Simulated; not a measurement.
# SeCs2Cl6, PBE: a self-consistent calculation at fixed positions

Program: an electronic-structure code (development build), plane waves with its own PAW datasets. The cell is disordered. It was generated, and needn't be a real material.

## Input

Lengths are in Å, energies in eV and positions fractional. Keys for the starting density, mixing and convergence are left out.

```yaml
crystal:
  lattice:
    - [6.256716, -0.431848, -1.504401]
    - [-0.405917, 6.840355, -0.570877]
    - [-1.231249, 0.034015, 7.248929]
  atoms:
    - { symbol: Se, position: [0.63244, 0.332039, 0.833238] }
    - { symbol: Cs, position: [0.923109, 0.964645, 0.14149] }
    - { symbol: Cs, position: [0.989346, 0.49948, 0.553028] }
    - { symbol: Cl, position: [0.244724, 0.103804, 0.799342] }
    - { symbol: Cl, position: [0.492141, 0.163578, 0.450905] }
    - { symbol: Cl, position: [0.341186, 0.799831, 0.997962] }
    - { symbol: Cl, position: [0.437457, 0.758892, 0.370183] }
    - { symbol: Cl, position: [0.815041, 0.959294, 0.629731] }
    - { symbol: Cl, position: [0.265203, 0.41341, 0.167273] }
kpoints:
  mp_grid: { grid: [3, 3, 3], shift: [0.5, 0.0, 0.5] }
magnetization:
  spin_polarized: false
scf:
  occupations: { method: fermi_dirac }
  lower_state_search: "off"
hamiltonian:
  pseudopotentials: { kind: paw }
  xc: pbe
basis:
  ecutwfc: 420
```

## Result

- Free energy: -23290.9270 eV per cell, -2587.8808 eV per atom (its zero depends on the PAW datasets)
- Energy extrapolated to zero smearing: -23290.7946 eV per cell
- Valence electrons: 76
- k-points at the start of the run: 14
- Spin: not polarised

Electrons near each atom are the smooth valence density's integral over a sphere (radii in Å: Se 1.40, Cs 1.40, Cl 1.28). The spheres may overlap, only waves up to 11 Å⁻¹ are summed, and the values aren't ionic charges.

| Atom | Electrons |
|---|---|
| Se 1 | 14.59 |
| Cs 2 | 6.68 |
| Cs 3 | 6.68 |
| Cl 4 | 6.01 |
| Cl 5 | 6.04 |
| Cl 6 | 6.09 |
| Cl 7 | 6.04 |
| Cl 8 | 6.10 |
| Cl 9 | 6.05 |

Long-wave Fourier components of the smooth valence density, as the integral over the cell of the density times exp(-iG·r), in electrons:

| h k l | d, Å | Re | Im |
|---|---|---|---|
| 0 1 0 | 6.790 | 3.57 | -9.83 |
| 0 0 1 | 6.714 | 2.04 | 8.34 |
| 1 0 0 | 5.871 | -9.98 | 0.04 |
| 1 0 -1 | 5.702 | 9.03 | -2.17 |
| 0 1 -1 | 5.085 | -13.6 | -1.41 |
| 1 -1 0 | 4.792 | -4.42 | -5.68 |
| 0 1 1 | 4.514 | 12.3 | -3.62 |
| 1 -1 -1 | 4.451 | -13.1 | -0.24 |
| 1 1 -1 | 4.287 | 13.4 | -8.88 |
| 1 1 0 | 4.157 | 9.20 | 6.62 |
| 1 0 1 | 3.736 | -12.9 | -5.87 |
| 1 0 -2 | 3.607 | 2.03 | 17.9 |
| 1 -1 1 | 3.514 | 19.2 | -7.46 |
| 0 2 0 | 3.395 | -1.59 | 12.6 |

This state isn't known to be the ground state.
